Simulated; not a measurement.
# CePtTe2, r2SCAN: a self-consistent calculation at fixed positions

Program: an electronic-structure code (development build), plane waves with its own PAW datasets. The cell is a known structure type with other elements put in, then strained and with its atoms displaced. It was generated, and needn't be a real material.

## Input

Lengths are in Å, energies in eV and positions fractional. Keys for the starting density, mixing and convergence are left out.

```yaml
crystal:
  lattice:
    - [4.425171, -0.00145, -0.012148]
    - [-2.213841, 3.840795, 0.01527]
    - [-2.235058, 1.300026, 8.068396]
  atoms:
    - { symbol: Ce, position: [0.994842, 0.000503, 0.986291] }
    - { symbol: Pt, position: [0.468222, 0.537725, 0.484302] }
    - { symbol: Te, position: [0.250418, 0.701647, 0.807298] }
    - { symbol: Te, position: [0.782978, 0.260843, 0.203746] }
kpoints:
  mp_grid: { grid: [5, 5, 3], shift: [0.5, 0.5, 0.5] }
magnetization:
  spin_polarized: false
scf:
  occupations: { method: cold, width: 0.0685 }
  lower_state_search: standard
hamiltonian:
  pseudopotentials: { kind: paw }
  xc: r2scan
basis:
  ecutwfc: 500
```

## Result

- Free energy: -33116.1621 eV per cell, -8279.0405 eV per atom (its zero depends on the PAW datasets)
- Energy extrapolated to zero smearing: -33116.1621 eV per cell
- Valence electrons: 62
- k-points at the start of the run: 38
- Spin: not polarised

Electrons near each atom are the smooth valence density's integral over a sphere (radii in Å: Ce 1.40, Pt 1.40, Te 1.40). The spheres may overlap, only waves up to 11 Å⁻¹ are summed, and the values aren't ionic charges.

| Atom | Electrons |
|---|---|
| Ce 1 | 9.37 |
| Pt 2 | 16.55 |
| Te 3 | 14.26 |
| Te 4 | 14.13 |

Long-wave Fourier components of the smooth valence density, as its integral over the cell times exp(-iG·r), in electrons:

| h k l | d, Å | Re | Im |
|---|---|---|---|
| 0 0 1 | 8.059 | 2.86 | -1.12 |
| 0 0 2 | 4.029 | 1.52 | 5.12 |
| 1 -1 -1 | 3.792 | -11.3 | -3.57 |
| 0 1 0 | 3.790 | -10.6 | 2.56 |
| 1 0 0 | 3.784 | -4.24 | -2.65 |
| 0 1 1 | 3.665 | -3.06 | -3.08 |
| 1 0 -1 | 3.656 | -1.23 | 2.38 |
| 1 -1 0 | 3.648 | -3.80 | 10.5 |
| 1 -1 -2 | 3.249 | 33.1 | -0.46 |
| 0 1 -1 | 3.234 | 33.2 | -1.66 |
| 1 0 1 | 3.234 | 35.6 | 1.34 |
| 0 1 2 | 3.014 | -15.0 | 0.75 |
| 1 0 -2 | 3.007 | -19.4 | -0.17 |
| 1 -1 1 | 2.994 | -12.2 | -3.10 |

This state isn't known to be the ground state.
